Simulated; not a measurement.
# TiP, PBE +U with spin-orbit coupling: a self-consistent calculation at fixed positions

Program: an electronic-structure code (development build), plane waves with its own PAW datasets. The cell is a known structure type with other elements put in, at an estimated volume. It was generated, and needn't be a real material.

## Input

Lengths are in Å, energies in eV and positions fractional. Keys for the starting density, mixing and convergence are left out.

```yaml
crystal:
  lattice:
    - [0.0, 2.6788, 2.6788]
    - [2.6788, 0.0, 2.6788]
    - [2.6788, 2.6788, 0.0]
  atoms:
    - { symbol: Ti, position: [0.0, 0.0, 0.0], spin: 1, spin_axis: [0.0, 0.70711, 0.70711] }
    - { symbol: P, position: [0.25, 0.25, 0.25] }
kpoints:
  mp_grid: { grid: [6, 6, 6], shift: [0.0, 0.0, 0.0] }
magnetization:
  noncollinear: true
  spin_orbit: true
scf:
  occupations: { method: fermi_dirac, width: 0.0221 }
hamiltonian:
  pseudopotentials: { kind: paw_fr }
  xc: pbe
  hubbard:
    projectors: all-electron-ortho-atomic
    sites: [{ species: Ti, l: d, u_eff: 5.2 }]
basis:
  ecutwfc: 420
```

## Result

- Free energy: -3251.7050 eV per cell, -1625.8525 eV per atom (its zero depends on the PAW datasets)
- Energy extrapolated to zero smearing: -3251.7050 eV per cell
- Valence electrons: 17
- k-points at the start of the run: 75
- Spin: spinor wavefunctions
- Total spin moment of the cell: about (0.0, 0.7, 0.7) μB

Electrons near each atom are the smooth valence density's integral over a sphere (radii in Å: Ti 1.40, P 1.39). The spheres may overlap, only waves up to 11 Å⁻¹ are summed, and the values aren't ionic charges. The spin moments are the program's own, under a smooth weight round each atom that overlaps its neighbours', so an atom can show some of a neighbour's spin and they needn't add up to the total.

| Atom | Electrons | Spin moment (x, y, z), μB |
|---|---|---|
| Ti 1 | 11.16 | 0.00, 0.65, 0.65 |
| P 2 | 5.09 | 0.00, -0.04, -0.04 |

Eigenvalues of the Hubbard occupation matrices (spin and orbital together):

- Ti 1 3d: 0.06 0.08 0.08 0.17 0.18 0.18 0.23 0.23 0.54 0.89

Long-wave Fourier components of the smooth valence density, as its integral over the cell times exp(-iG·r), in electrons:

| h k l | d, Å | Re | Im |
|---|---|---|---|
| 0 0 1 | 3.093 | 7.41 | -2.08 |
| 0 1 0 | 3.093 | 7.41 | -2.08 |
| 1 0 0 | 3.093 | 7.41 | -2.08 |
| 1 1 1 | 3.093 | 7.41 | 2.08 |
| 0 1 1 | 2.679 | 5.15 | 0.00 |
| 1 0 1 | 2.679 | 5.26 | 0.00 |
| 1 1 0 | 2.679 | 5.26 | 0.00 |
| 1 -1 0 | 1.894 | 4.66 | 0.00 |
| 1 1 2 | 1.894 | 4.66 | 0.00 |
| 1 2 1 | 1.894 | 4.66 | 0.00 |
| 2 1 1 | 1.894 | 4.82 | 0.00 |
| 0 1 -1 | 1.894 | 4.82 | 0.00 |
| 1 0 -1 | 1.894 | 4.66 | 0.00 |
| 0 2 1 | 1.615 | 3.44 | -0.16 |

This state isn't known to be the ground state.
